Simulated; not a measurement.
# In2Tb2Au4, r2SCAN: a self-consistent calculation at fixed positions

Program: an electronic-structure code (development build), plane waves with its own PAW datasets. The cell matches entry 1510429 of the Crystallography Open Database, at 1.016 times its volume per atom.

## Input

Lengths are in Å, energies in eV and positions fractional. Keys for the starting density, mixing and convergence are left out.

```yaml
crystal:
  lattice:
    - [0.0, 6.95087963, 6.95087963]
    - [3.47543982, 0.0, 3.47543982]
    - [3.47543982, 3.47543982, 0.0]
  atoms:
    - { symbol: In, position: [0.0, 0.0, 0.0] }
    - { symbol: In, position: [0.5, 0.0, 0.0] }
    - { symbol: Tb, position: [0.25, 0.5, 0.5], spin: 6.0 }
    - { symbol: Tb, position: [0.75, 0.5, 0.5], spin: 6.0 }
    - { symbol: Au, position: [0.125, 0.25, 0.25] }
    - { symbol: Au, position: [0.625, 0.25, 0.25] }
    - { symbol: Au, position: [0.375, 0.75, 0.75] }
    - { symbol: Au, position: [0.875, 0.75, 0.75] }
kpoints:
  mp_grid: { grid: [3, 5, 5], shift: [0.0, 0.0, 0.0] }
magnetization:
  spin_polarized: true
scf:
  occupations: { method: fermi_dirac, width: 0.0549 }
hamiltonian:
  pseudopotentials: { kind: paw }
  xc: r2scan
basis:
  ecutwfc: 500
```

## Result

- Free energy: -83797.5262 eV per cell, -10474.6908 eV per atom (its zero depends on the PAW datasets)
- Energy extrapolated to zero smearing: -83797.5040 eV per cell
- Valence electrons: 140
- k-points at the start of the run: 38 (the crystal's symmetry wasn't imposed)
- Spin: collinear
- Total spin moment of the cell: about 12.3 μB

Electrons near each atom are the smooth valence density's integral over a sphere (radii in Å: In 1.40, Tb 1.40, Au 1.40). The spheres may overlap, only waves up to 11 Å⁻¹ are summed, and the values aren't ionic charges. The spin moments are the program's own, from other spheres that don't overlap.

| Atom | Electrons | Spin moment, μB |
|---|---|---|
| In 1 | 11.45 | -0.01 |
| In 2 | 11.45 | -0.01 |
| Tb 3 | 16.74 | 6.01 |
| Tb 4 | 16.74 | 6.01 |
| Au 5 | 17.93 | 0.00 |
| Au 6 | 17.93 | 0.00 |
| Au 7 | 17.93 | 0.00 |
| Au 8 | 17.93 | 0.00 |

Long-wave Fourier components of the smooth valence density, as its integral over the cell times exp(-iG·r), in electrons:

| h k l | d, Å | Re | Im |
|---|---|---|---|
| 0 0 1 | 4.013 | -9.05 | 0.00 |
| 0 1 0 | 4.013 | -9.05 | 0.00 |
| 2 1 1 | 4.013 | -9.05 | 0.00 |
| 2 0 0 | 4.013 | -9.04 | 0.00 |
| 0 1 1 | 3.475 | -10.3 | 0.00 |
| 2 0 1 | 3.475 | -10.3 | 0.00 |
| 2 1 0 | 3.475 | -10.3 | 0.00 |
| 2 1 2 | 2.458 | 69.6 | 0.00 |
| 0 1 -1 | 2.458 | 69.6 | 0.00 |
| 2 2 1 | 2.458 | 69.6 | 0.00 |
| 2 0 -1 | 2.458 | 69.6 | 0.00 |
| 2 -1 0 | 2.458 | 69.6 | 0.00 |
| 4 1 1 | 2.458 | 69.6 | 0.00 |
| 1 0 2 | 2.120 | 0.00 | -0.02 |

This state isn't known to be the ground state. An open f shell has many self-consistent states, and a run often ends in a higher one.
